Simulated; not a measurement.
# Yb3S3, r2SCAN: a self-consistent calculation at fixed positions

Program: an electronic-structure code (development build), plane waves with its own PAW datasets. The system is an isolated atom, molecule or cluster in a periodic box.

## Input

Lengths are in Å, energies in eV and positions fractional. Keys for the starting density, mixing and convergence are left out.

```yaml
crystal:
  lattice:
    - [15.182834, 0.0, 0.0]
    - [0.0, 15.182834, 0.0]
    - [0.0, 0.0, 15.182834]
  atoms:
    - { symbol: Yb, position: [0.5, 0.5, 0.5] }
    - { symbol: S, position: [0.466330443, 0.376829491, 0.627949747] }
    - { symbol: S, position: [0.466330443, 0.376829491, 0.372050253] }
    - { symbol: Yb, position: [0.5, 0.5, 0.244100507] }
    - { symbol: S, position: [0.560483505, 0.686344756, 0.5] }
    - { symbol: Yb, position: [0.5, 0.5, 0.755899493] }
kpoints:
  mp_grid: { grid: [1, 1, 1], shift: [0.0, 0.0, 0.0] }
magnetization:
  spin_polarized: false
scf:
  occupations: { method: fermi_dirac }
  lower_state_search: standard
hamiltonian:
  pseudopotentials: { kind: paw }
  xc: r2scan
basis:
  ecutwfc: 500
```

## Result

- Free energy: -44133.9144 eV per cell, -7355.6524 eV per atom (its zero depends on the PAW datasets)
- Energy extrapolated to zero smearing: -44133.7036 eV per cell
- Valence electrons: 90
- k-points at the start of the run: 1
- Spin: not polarised

Electrons near each atom are the smooth valence density's integral over a sphere (radii in Å: Yb 1.40, S 1.32). The spheres may overlap, only waves up to 11 Å⁻¹ are summed, and the values aren't ionic charges.

| Atom | Electrons |
|---|---|
| Yb 1 | 21.88 |
| S 2 | 5.17 |
| S 3 | 5.17 |
| Yb 4 | 21.95 |
| S 5 | 4.99 |
| Yb 6 | 21.95 |

Long-wave Fourier components of the smooth valence density, as its integral over the cell times exp(-iG·r), in electrons:

| h k l | d, Å | Re | Im |
|---|---|---|---|
| 0 0 1 | 15.183 | -36.5 | 0.00 |
| 0 1 0 | 15.183 | -80.5 | -2.95 |
| 1 0 0 | 15.183 | -87.3 | -0.28 |
| 0 1 1 | 10.736 | 29.5 | 0.21 |
| 0 1 -1 | 10.736 | 29.5 | 0.21 |
| 1 0 1 | 10.736 | 35.0 | -0.52 |
| 1 0 -1 | 10.736 | 35.0 | -0.52 |
| 1 1 0 | 10.736 | 74.6 | 4.01 |
| 1 -1 0 | 10.736 | 82.5 | -2.11 |
| 1 1 1 | 8.766 | -25.3 | -0.84 |
| 1 1 -1 | 8.766 | -25.3 | -0.84 |
| 1 -1 1 | 8.766 | -31.7 | 0.11 |
| 1 -1 -1 | 8.766 | -31.7 | 0.11 |
| 0 0 2 | 7.591 | -16.4 | 0.00 |

This state isn't known to be the ground state.
